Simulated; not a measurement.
# Se2Cu3Cl2S6, PBE: a self-consistent calculation at fixed positions

Program: an electronic-structure code (development build), plane waves with its own PAW datasets. The cell is a slab in vacuum. It was generated, and needn't be a real material.

## Input

Lengths are in Å, energies in eV and positions fractional. Keys for the starting density, mixing and convergence are left out.

```yaml
crystal:
  lattice:
    - [6.054608, 0.0, 0.0]
    - [2.376465, 8.115666, 0.0]
    - [0.0, 0.0, 22.36189835]
  atoms:
    - { symbol: Se, position: [0.861715, 0.74296, 0.39040288] }
    - { symbol: Se, position: [0.266328, 0.322111, 0.46975422] }
    - { symbol: Cu, position: [0.05741, 0.024717, 0.43247378] }
    - { symbol: Cu, position: [0.62183, 0.91412, 0.533898] }
    - { symbol: Cu, position: [0.802025, 0.303239, 0.57049564] }
    - { symbol: Cl, position: [0.430909, 0.705689, 0.5039975] }
    - { symbol: Cl, position: [0.973385, 0.511481, 0.60598773] }
    - { symbol: S, position: [0.378448, 0.993876, 0.60959712] }
    - { symbol: S, position: [0.294329, 0.164999, 0.40119291] }
    - { symbol: S, position: [0.024162, 0.216373, 0.49403898] }
    - { symbol: S, position: [0.839081, 0.890477, 0.45292414] }
    - { symbol: S, position: [0.52862, 0.217487, 0.51603633] }
    - { symbol: S, position: [0.89552, 0.993321, 0.5900748] }
kpoints:
  mp_grid: { grid: [3, 3, 1], shift: [0.5, 0.0, 0.0] }
magnetization:
  spin_polarized: false
scf:
  occupations: { method: fermi_dirac }
hamiltonian:
  pseudopotentials: { kind: paw }
  xc: pbe
basis:
  ecutwfc: 420
```

## Result

- Free energy: -38377.3415 eV per cell, -2952.1032 eV per atom (its zero depends on the PAW datasets)
- Energy extrapolated to zero smearing: -38377.1439 eV per cell
- Valence electrons: 139
- k-points at the start of the run: 5
- Spin: not polarised

Electrons near each atom are the smooth valence density's integral over a sphere (radii in Å: Se 1.40, Cu 1.40, Cl 1.28, S 1.32). The spheres may overlap, only waves up to 11 Å⁻¹ are summed, and the values aren't ionic charges.

| Atom | Electrons |
|---|---|
| Se 1 | 15.39 |
| Se 2 | 16.21 |
| Cu 3 | 19.06 |
| Cu 4 | 18.73 |
| Cu 5 | 18.44 |
| Cl 6 | 6.10 |
| Cl 7 | 6.09 |
| S 8 | 4.94 |
| S 9 | 5.63 |
| S 10 | 5.85 |
| S 11 | 6.10 |
| S 12 | 5.82 |
| S 13 | 5.01 |

Long-wave Fourier components of the smooth valence density, as its integral over the cell times exp(-iG·r), in electrons:

| h k l | d, Å | Re | Im |
|---|---|---|---|
| 0 0 1 | 22.362 | -125 | -2.01 |
| 0 0 2 | 11.181 | 87.5 | 2.91 |
| 0 1 0 | 8.116 | 31.8 | -13.6 |
| 0 1 1 | 7.629 | -20.0 | 8.87 |
| 0 1 -1 | 7.629 | -38.1 | 19.8 |
| 0 0 3 | 7.454 | -41.9 | -2.07 |
| 0 1 2 | 6.568 | 8.18 | -6.22 |
| 0 1 -2 | 6.568 | 35.5 | -25.1 |
| 1 0 0 | 5.811 | 19.0 | 16.8 |
| 1 0 1 | 5.624 | -23.7 | -23.8 |
| 1 0 -1 | 5.624 | -4.79 | -4.33 |
| 0 0 4 | 5.590 | 3.19 | -0.42 |
| 1 1 0 | 5.515 | -17.7 | -1.31 |
| 0 1 3 | 5.490 | -0.62 | 4.58 |

This state isn't known to be the ground state.
